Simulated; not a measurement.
# SeCe2O2, r2SCAN: a self-consistent calculation at fixed positions

Program: an electronic-structure code (development build), plane waves with its own PAW datasets. The cell is a known structure type with other elements put in, then strained and with its atoms displaced. It was generated, and needn't be a real material.

## Input

Lengths are in Å, energies in eV and positions fractional. Keys for the starting density, mixing and convergence are left out.

```yaml
crystal:
  lattice:
    - [-0.018624, 4.059485, -0.012619]
    - [3.989763, -0.018624, -0.012421]
    - [2.005258, 2.040433, -6.376074]
  atoms:
    - { symbol: Se, position: [0.014221, 0.999126, 0.983217] }
    - { symbol: Ce, position: [0.339975, 0.352576, 0.321126] }
    - { symbol: Ce, position: [0.692056, 0.676183, 0.678107] }
    - { symbol: O, position: [0.222488, 0.770038, 0.478236] }
    - { symbol: O, position: [0.764504, 0.255113, 0.485046] }
kpoints:
  mp_grid: { grid: [5, 5, 3], shift: [0.5, 0.5, 0.0] }
magnetization:
  spin_polarized: false
scf:
  occupations: { method: methfessel_paxton, width: 0.0769 }
  lower_state_search: standard
hamiltonian:
  pseudopotentials: { kind: paw }
  xc: r2scan
basis:
  ecutwfc: 500
```

## Result

- Free energy: -19804.4995 eV per cell, -3960.8999 eV per atom (its zero depends on the PAW datasets)
- Energy extrapolated to zero smearing: -19804.4985 eV per cell
- Valence electrons: 52
- k-points at the start of the run: 38
- Spin: not polarised

Electrons near each atom are the smooth valence density's integral over a sphere (radii in Å: Se 1.40, Ce 1.40, O 0.95). The spheres may overlap, only waves up to 11 Å⁻¹ are summed, and the values aren't ionic charges.

| Atom | Electrons |
|---|---|
| Se 1 | 14.99 |
| Ce 2 | 9.47 |
| Ce 3 | 9.40 |
| O 4 | 5.81 |
| O 5 | 5.79 |

Long-wave Fourier components of the smooth valence density, as its integral over the cell times exp(-iG·r), in electrons:

| h k l | d, Å | Re | Im |
|---|---|---|---|
| 0 0 1 | 6.363 | -4.89 | 0.21 |
| 1 0 1 | 3.874 | 3.25 | 0.73 |
| 1 0 0 | 3.860 | 8.22 | -0.48 |
| 0 1 1 | 3.814 | 5.44 | 2.01 |
| 0 1 0 | 3.800 | 6.41 | 0.63 |
| 0 0 2 | 3.182 | 14.0 | 4.53 |
| 1 0 2 | 2.942 | 21.0 | 0.90 |
| 1 0 -1 | 2.924 | 18.3 | -2.90 |
| 0 1 2 | 2.915 | 19.2 | 1.56 |
| 0 1 -1 | 2.897 | 18.6 | -1.74 |
| 1 -1 0 | 2.859 | 10.3 | -2.13 |
| 1 1 1 | 2.832 | 9.90 | -2.00 |
| 1 -1 -1 | 2.608 | 14.1 | -1.87 |
| 1 -1 1 | 2.608 | 15.2 | 2.02 |

This state isn't known to be the ground state.
